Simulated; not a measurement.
# Si4Hf4, a composed functional: a self-consistent calculation at fixed positions

Program: an electronic-structure code (development build), plane waves with its own PAW datasets. The cell is strained, with displaced atoms. It was generated, and needn't be a real material.

## Input

Lengths are in Å, energies in eV and positions fractional. Keys for the starting density, mixing and convergence are left out.

```yaml
crystal:
  lattice:
    - [6.967602, 0.005233, -0.003152]
    - [0.002866, 3.811621, -0.000488]
    - [-0.00239, -0.000676, 5.283239]
  atoms:
    - { symbol: Si, position: [0.025111, 0.265232, 0.638127] }
    - { symbol: Si, position: [0.449879, 0.745387, 0.151202] }
    - { symbol: Si, position: [0.534272, 0.25241, 0.865986] }
    - { symbol: Si, position: [0.978167, 0.701348, 0.348674] }
    - { symbol: Hf, position: [0.143817, 0.21352, 0.122342] }
    - { symbol: Hf, position: [0.33236, 0.7812, 0.61321] }
    - { symbol: Hf, position: [0.69609, 0.262054, 0.343325] }
    - { symbol: Hf, position: [0.825861, 0.748105, 0.891697] }
kpoints:
  mp_grid: { grid: [3, 5, 4], shift: [0.0, 0.0, 0.5] }
magnetization:
  spin_polarized: false
scf:
  occupations: { method: fermi_dirac, width: 0.0595 }
  lower_state_search: "off"
hamiltonian:
  pseudopotentials: { kind: paw }
  xc:
    exchange: { pbe: { weight: 1.0, kappa: 0.767, mu: 0.1663 } }
    correlation: { pbe: { weight: 1.0, beta: 0.0832 } }
basis:
  ecutwfc: 420
```

## Result

- Free energy: -65054.3352 eV per cell, -8131.7919 eV per atom (its zero depends on the PAW datasets)
- Energy extrapolated to zero smearing: -65054.3208 eV per cell
- Valence electrons: 120
- k-points at the start of the run: 30
- Spin: not polarised

Electrons near each atom are the smooth valence density's integral over a sphere (radii in Å: Si 1.40, Hf 1.40). The spheres may overlap, only waves up to 11 Å⁻¹ are summed, and the values aren't ionic charges.

| Atom | Electrons |
|---|---|
| Si 1 | 3.75 |
| Si 2 | 3.65 |
| Si 3 | 3.63 |
| Si 4 | 3.96 |
| Hf 5 | 24.17 |
| Hf 6 | 24.02 |
| Hf 7 | 24.07 |
| Hf 8 | 24.09 |

Long-wave Fourier components of the smooth valence density, as its integral over the cell times exp(-iG·r), in electrons:

| h k l | d, Å | Re | Im |
|---|---|---|---|
| 1 0 0 | 6.968 | 6.17 | 3.87 |
| 0 0 1 | 5.283 | 4.22 | -5.89 |
| 1 0 -1 | 4.212 | 18.5 | 9.40 |
| 1 0 1 | 4.208 | 28.0 | 1.48 |
| 0 1 0 | 3.812 | 5.84 | 0.12 |
| 2 0 0 | 3.484 | -34.3 | 1.65 |
| 1 1 0 | 3.346 | 3.58 | -13.6 |
| 1 -1 0 | 3.342 | -2.26 | -2.50 |
| 0 1 -1 | 3.091 | 46.7 | -2.69 |
| 0 1 1 | 3.091 | -44.4 | -1.33 |
| 2 0 -1 | 2.910 | 40.7 | -8.11 |
| 2 0 1 | 2.907 | -34.0 | -4.29 |
| 1 1 -1 | 2.828 | -33.7 | 9.82 |
| 1 1 1 | 2.826 | -39.8 | -4.76 |

This state isn't known to be the ground state.
